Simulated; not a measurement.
# Be2Pb2Cl2O8, a composed functional: a self-consistent calculation at fixed positions

Program: an electronic-structure code (development build), plane waves with its own PAW datasets. The cell is a known structure type with other elements put in, at an estimated volume. It was generated, and needn't be a real material.

## Input

Lengths are in Å, energies in eV and positions fractional. Keys for the starting density, mixing and convergence are left out.

```yaml
crystal:
  lattice:
    - [5.607454, 0.0, 0.0]
    - [0.0, 9.318344, 0.0]
    - [0.0, 0.0, 4.408564]
  atoms:
    - { symbol: Be, position: [0.0, 0.13176, 0.24821] }
    - { symbol: Be, position: [0.5, 0.86824, 0.74821] }
    - { symbol: Pb, position: [0.5, 0.32266, 0.7156] }
    - { symbol: Pb, position: [0.0, 0.67734, 0.2156] }
    - { symbol: Cl, position: [0.5, 0.5359, 0.1625] }
    - { symbol: Cl, position: [0.0, 0.4641, 0.6625] }
    - { symbol: O, position: [0.0, 0.9567, 0.143] }
    - { symbol: O, position: [0.5, 0.0433, 0.643] }
    - { symbol: O, position: [0.2526, 0.2225, 0.139] }
    - { symbol: O, position: [0.2474, 0.7775, 0.639] }
    - { symbol: O, position: [0.7474, 0.2225, 0.139] }
    - { symbol: O, position: [0.7526, 0.7775, 0.639] }
    - { symbol: O, position: [0.0, 0.133, 0.622] }
    - { symbol: O, position: [0.5, 0.867, 0.122] }
kpoints:
  mp_grid: { grid: [3, 2, 4], shift: [0.5, 0.5, 0.0] }
magnetization:
  spin_polarized: false
scf:
  occupations: { method: gaussian, width: 0.0628 }
  lower_state_search: "off"
hamiltonian:
  pseudopotentials: { kind: paw }
  xc: { exchange: r2scan, correlation: pbe }
basis:
  ecutwfc: 500
```

## Result

- Free energy: -30718.2290 eV per cell, -2194.1592 eV per atom (its zero depends on the PAW datasets)
- Energy extrapolated to zero smearing: -30718.2048 eV per cell
- Valence electrons: 94
- k-points at the start of the run: 6
- Spin: not polarised

Electrons near each atom are the smooth valence density's integral over a sphere (radii in Å: Be 1.31, Pb 1.40, Cl 1.28, O 0.95). The spheres may overlap, only waves up to 11 Å⁻¹ are summed, and the values aren't ionic charges.

| Atom | Electrons |
|---|---|
| Be 1 | 3.65 |
| Be 2 | 3.65 |
| Pb 3 | 11.61 |
| Pb 4 | 11.61 |
| Cl 5 | 6.16 |
| Cl 6 | 6.16 |
| O 7 | 5.32 |
| O 8 | 5.32 |
| O 9 | 5.39 |
| O 10 | 5.39 |
| O 11 | 5.39 |
| O 12 | 5.39 |
| O 13 | 5.31 |
| O 14 | 5.31 |

Long-wave Fourier components of the smooth valence density, as its integral over the cell times exp(-iG·r), in electrons:

| h k l | d, Å | Re | Im |
|---|---|---|---|
| 0 1 0 | 9.318 | 1.47 | 0.00 |
| 1 1 0 | 4.805 | 0.00 | 9.91 |
| 1 -1 0 | 4.805 | 0.00 | -9.91 |
| 0 2 0 | 4.659 | -15.1 | 0.00 |
| 0 1 1 | 3.985 | 8.72 | -1.15 |
| 0 1 -1 | 3.985 | -8.72 | -1.15 |
| 1 2 0 | 3.584 | 0.00 | -15.8 |
| 1 -2 0 | 3.584 | 0.00 | 15.8 |
| 1 0 1 | 3.466 | -1.87 | -11.2 |
| 1 0 -1 | 3.466 | -1.87 | 11.2 |
| 1 1 1 | 3.248 | 3.48 | -2.93 |
| 1 1 -1 | 3.248 | 3.48 | 2.93 |
| 1 -1 1 | 3.248 | 3.48 | -2.93 |
| 1 -1 -1 | 3.248 | 3.48 | 2.93 |

This state isn't known to be the ground state.
